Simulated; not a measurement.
# Sr, PBE0: a self-consistent calculation at fixed positions

Program: an electronic-structure code (development build), plane waves with its own PAW datasets. The cell is a known structure type with other elements put in, at an estimated volume. It was generated, and needn't be a real material.

## Input

Lengths are in Å, energies in eV and positions fractional. Keys for the starting density, mixing and convergence are left out.

```yaml
crystal:
  lattice:
    - [0.0, 2.587602, 2.587602]
    - [2.587602, 0.0, 2.587602]
    - [2.587602, 2.587602, 0.0]
  atoms:
    - { symbol: Sr, position: [0.0, 0.0, 0.0] }
kpoints:
  mp_grid: { grid: [4, 4, 4], shift: [0, 0, 0] }
magnetization:
  spin_polarized: false
scf:
  occupations: { method: fermi_dirac }
hamiltonian:
  pseudopotentials: { kind: paw }
  xc: pbe0
basis:
  ecutwfc: 420
```

## Result

The hybrid ran on the mesh above. Its free energy and density were then corrected to a 6×6×6 mesh, by adding the change that a PBE run showed between the two meshes.

- Free energy: -3545.9584 eV per cell, -3545.9584 eV per atom (its zero depends on the PAW datasets)
- Valence electrons: 10
- k-points at the start of the run: 8
- Spin: not polarised

Electrons near each atom are the smooth valence density's integral over a sphere (radii in Å: Sr 1.40). The spheres may overlap, only waves up to 11 Å⁻¹ are summed, and the values aren't ionic charges.

| Atom | Electrons |
|---|---|
| Sr 1 | 8.13 |

Long-wave Fourier components of the smooth valence density, as its integral over the cell times exp(-iG·r), in electrons:

| h k l | d, Å | Re | Im |
|---|---|---|---|
| 0 0 1 | 2.988 | 4.48 | 0.00 |
| 0 1 0 | 2.988 | 4.48 | 0.00 |
| 1 0 0 | 2.988 | 4.48 | 0.00 |
| 1 1 1 | 2.988 | 4.48 | 0.00 |
| 0 1 1 | 2.588 | 3.90 | 0.00 |
| 1 0 1 | 2.588 | 3.90 | 0.00 |
| 1 1 0 | 2.588 | 3.90 | 0.00 |
| 1 2 1 | 1.830 | 1.81 | 0.00 |
| 2 1 1 | 1.830 | 1.81 | 0.00 |
| 0 1 -1 | 1.830 | 1.81 | 0.00 |
| 1 0 -1 | 1.830 | 1.81 | 0.00 |
| 1 1 2 | 1.830 | 1.81 | 0.00 |
| 1 -1 0 | 1.830 | 1.81 | 0.00 |
| 0 1 2 | 1.560 | 0.96 | 0.00 |

This state isn't known to be the ground state.
